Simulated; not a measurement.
# Ba6Sn2O2As, PBE: a self-consistent calculation at fixed positions

Program: an electronic-structure code (development build), plane waves with its own PAW datasets. The cell is a crystal's, with a point defect. It was generated, and needn't be a real material.

## Input

Lengths are in Å, energies in eV and positions fractional. Keys for the starting density, mixing and convergence are left out.

```yaml
crystal:
  lattice:
    - [0.289766, 8.253274, 0.062179]
    - [8.075649, 0.289766, 0.004617]
    - [4.179443, 4.227551, -5.338921]
  atoms:
    - { symbol: Ba, position: [0.228622, 0.232677, 0.527133] }
    - { symbol: Ba, position: [0.793599, 0.794568, 0.474884] }
    - { symbol: Ba, position: [0.311115, 0.293445, 0.939419] }
    - { symbol: Ba, position: [0.213776, 0.706111, 0.021471] }
    - { symbol: Ba, position: [0.707195, 0.663832, 0.06172] }
    - { symbol: Ba, position: [0.793877, 0.25394, 0.970008] }
    - { symbol: Sn, position: [0.252535, 0.695432, 0.532092] }
    - { symbol: Sn, position: [0.713425, 0.25447, 0.545921] }
    - { symbol: O, position: [0.060562, 0.003698, 0.994885] }
    - { symbol: O, position: [0.463268, 0.476226, 0.019153] }
    - { symbol: As, position: [0.534543, 0.963494, 0.012908] }
kpoints:
  mp_grid: { grid: [3, 3, 4], shift: [0.5, 0.5, 0.5] }
magnetization:
  spin_polarized: false
scf:
  occupations: { method: cold, width: 0.1907 }
hamiltonian:
  pseudopotentials: { kind: paw }
  xc: pbe
total_charge: -2
basis:
  ecutwfc: 420
```

## Result

- Free energy: -53725.6928 eV per cell, -4884.1539 eV per atom (its zero depends on the PAW datasets)
- Energy extrapolated to zero smearing: -53725.6906 eV per cell
- Valence electrons: 117
- k-points at the start of the run: 18
- Spin: not polarised

Electrons near each atom are the smooth valence density's integral over a sphere (radii in Å: Ba 1.40, Sn 1.40, O 0.95, As 1.40). The spheres may overlap, only waves up to 11 Å⁻¹ are summed, and the values aren't ionic charges.

| Atom | Electrons |
|---|---|
| Ba 1 | 7.46 |
| Ba 2 | 7.43 |
| Ba 3 | 7.52 |
| Ba 4 | 7.46 |
| Ba 5 | 7.56 |
| Ba 6 | 7.48 |
| Sn 7 | 12.28 |
| Sn 8 | 12.34 |
| O 9 | 5.60 |
| O 10 | 5.59 |
| As 11 | 14.37 |

Long-wave Fourier components of the smooth valence density, as its integral over the cell times exp(-iG·r), in electrons:

| h k l | d, Å | Re | Im |
|---|---|---|---|
| 1 0 0 | 6.587 | -14.7 | -0.90 |
| 1 0 1 | 6.488 | -9.80 | 1.17 |
| 0 1 0 | 6.449 | 3.50 | 0.02 |
| 0 1 1 | 6.447 | 18.5 | 1.40 |
| 1 1 1 | 5.977 | -12.4 | -1.63 |
| 1 -1 0 | 5.567 | -9.76 | 5.01 |
| 0 0 1 | 5.372 | 14.3 | 4.51 |
| 2 0 1 | 4.118 | 29.3 | -8.40 |
| 0 2 1 | 4.030 | 30.8 | -0.61 |
| 1 1 0 | 4.019 | 9.63 | 6.90 |
| 1 1 2 | 3.972 | 7.54 | -1.15 |
| 1 -1 -1 | 3.886 | 7.31 | 6.62 |
| 1 -1 1 | 3.846 | 7.35 | -2.01 |
| 2 1 1 | 3.580 | 23.9 | -9.39 |

This state isn't known to be the ground state.
